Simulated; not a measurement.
# Cu4Si2Zr3, PBE: a self-consistent calculation at fixed positions

Program: an electronic-structure code (development build), plane waves with its own PAW datasets. The cell matches entry 1539121 of the Crystallography Open Database, at 1.006 times its volume per atom.

## Input

Lengths are in Å, energies in eV and positions fractional. Keys for the starting density, mixing and convergence are left out.

```yaml
crystal:
  lattice:
    - [3.192535, 5.529629, 0.0]
    - [-3.192535, 5.529629, 0.0]
    - [0.0, 0.0, 3.988164]
  atoms:
    - { symbol: Cu, position: [0.0, 0.0, 0.5] }
    - { symbol: Cu, position: [0.249, 0.751, 0.0] }
    - { symbol: Cu, position: [0.751, 0.0, 0.0] }
    - { symbol: Cu, position: [0.0, 0.249, 0.0] }
    - { symbol: Si, position: [0.3333, 0.3334, 0.0] }
    - { symbol: Si, position: [0.6667, 0.6666, 0.0] }
    - { symbol: Zr, position: [0.58, 0.42, 0.5] }
    - { symbol: Zr, position: [0.42, 0.0, 0.5] }
    - { symbol: Zr, position: [0.0, 0.58, 0.5] }
kpoints:
  mp_grid: { grid: [3, 3, 5], shift: [0.0, 0.0, 0.5] }
magnetization:
  spin_polarized: true
  magnetic_field: 2.24
scf:
  occupations: { method: gaussian, width: 0.1247 }
hamiltonian:
  pseudopotentials: { kind: paw }
  xc: pbe
basis:
  ecutwfc: 420
```

## Result

- Free energy: -40328.7022 eV per cell, -4480.9669 eV per atom (its zero depends on the PAW datasets)
- Energy extrapolated to zero smearing: -40328.6903 eV per cell
- Valence electrons: 120
- k-points at the start of the run: 12
- Spin: collinear, with every site's spin moment under 0.01 μB

Electrons near each atom are the smooth valence density's integral over a sphere (radii in Å: Cu 1.40, Si 1.40, Zr 1.40). The spheres may overlap, only waves up to 11 Å⁻¹ are summed, and the values aren't ionic charges.

| Atom | Electrons |
|---|---|
| Cu 1 | 18.87 |
| Cu 2 | 18.78 |
| Cu 3 | 18.77 |
| Cu 4 | 18.78 |
| Si 5 | 3.75 |
| Si 6 | 3.75 |
| Zr 7 | 10.06 |
| Zr 8 | 10.06 |
| Zr 9 | 10.06 |

Long-wave Fourier components of the smooth valence density, as its integral over the cell times exp(-iG·r), in electrons:

| h k l | d, Å | Re | Im |
|---|---|---|---|
| 0 1 0 | 5.530 | 25.1 | 0.00 |
| 1 0 0 | 5.530 | 25.1 | 0.00 |
| 1 1 0 | 5.530 | 25.1 | 0.00 |
| 0 0 1 | 3.988 | 12.9 | 0.00 |
| 0 1 1 | 3.235 | 3.68 | 0.00 |
| 0 1 -1 | 3.235 | 3.68 | 0.00 |
| 1 0 1 | 3.235 | 3.68 | 0.00 |
| 1 0 -1 | 3.235 | 3.68 | 0.00 |
| 1 1 1 | 3.235 | 3.68 | 0.00 |
| 1 1 -1 | 3.235 | 3.68 | 0.00 |
| 1 2 0 | 3.192 | -4.85 | 18.4 |
| 1 -1 0 | 3.192 | -4.85 | 18.4 |
| 2 1 0 | 3.192 | -4.85 | -18.4 |
| 0 2 0 | 2.765 | 10.1 | 0.00 |

This state isn't known to be the ground state.
